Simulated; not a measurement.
# Co2Sb2, r2SCAN: a self-consistent calculation at fixed positions

Program: an electronic-structure code (development build), plane waves with its own PAW datasets. The cell is a known structure type with other elements put in, at an estimated volume. It was generated, and needn't be a real material.

## Input

Lengths are in Å, energies in eV and positions fractional. Keys for the starting density, mixing and convergence are left out.

```yaml
crystal:
  lattice:
    - [5.45836602, 2.72918301, 2.72918301]
    - [2.72918301, 5.45836602, 2.72918301]
    - [2.72918301, 2.72918301, 5.45836602]
  atoms:
    - { symbol: Co, position: [0.0, 0.0, 0.0], spin: 4.0 }
    - { symbol: Co, position: [0.5, 0.5, 0.5], spin: 4.0 }
    - { symbol: Sb, position: [0.25, 0.25, 0.25] }
    - { symbol: Sb, position: [0.75, 0.75, 0.75] }
kpoints:
  mp_grid: { grid: [6, 6, 6], shift: [0.0, 0.0, 0.0] }
magnetization:
  spin_polarized: true
scf:
  occupations: { method: fermi_dirac }
hamiltonian:
  pseudopotentials: { kind: paw }
  xc: r2scan
basis:
  ecutwfc: 500
```

## Result

- Free energy: -23259.6555 eV per cell, -5814.9139 eV per atom (its zero depends on the PAW datasets)
- Energy extrapolated to zero smearing: -23259.6077 eV per cell
- Valence electrons: 64
- k-points at the start of the run: 112 (the crystal's symmetry wasn't imposed)
- Spin: collinear
- Total spin moment of the cell: about 3.2 μB

Electrons near each atom are the smooth valence density's integral over a sphere (radii in Å: Co 1.39, Sb 1.40). The spheres may overlap, only waves up to 11 Å⁻¹ are summed, and the values aren't ionic charges. The spin moments are the program's own, from other spheres that don't overlap.

| Atom | Electrons | Spin moment, μB |
|---|---|---|
| Co 1 | 16.41 | 1.73 |
| Co 2 | 16.41 | 1.73 |
| Sb 3 | 13.13 | -0.08 |
| Sb 4 | 13.13 | -0.08 |

Long-wave Fourier components of the smooth valence density, as the integral over the cell of the density times exp(-iG·r), in electrons:

| h k l | d, Å | Re | Im |
|---|---|---|---|
| 1 0 1 | 3.151 | 7.30 | 0.00 |
| 1 1 0 | 3.151 | 7.30 | 0.00 |
| 0 1 1 | 3.151 | 7.30 | 0.00 |
| 2 2 2 | 3.151 | 7.30 | 0.00 |
| 1 1 2 | 2.729 | 40.2 | 0.00 |
| 1 2 1 | 2.729 | 40.2 | 0.00 |
| 2 1 1 | 2.729 | 39.9 | 0.00 |
| 0 1 -1 | 1.930 | 29.8 | 0.00 |
| 1 0 -1 | 1.930 | 29.8 | 0.00 |
| 1 -1 0 | 1.930 | 29.8 | 0.00 |
| 2 3 3 | 1.930 | 29.8 | 0.00 |
| 3 2 3 | 1.930 | 29.8 | 0.00 |
| 3 3 2 | 1.930 | 29.8 | 0.00 |
| 2 1 3 | 1.646 | 6.95 | 0.00 |

This state isn't known to be the ground state.
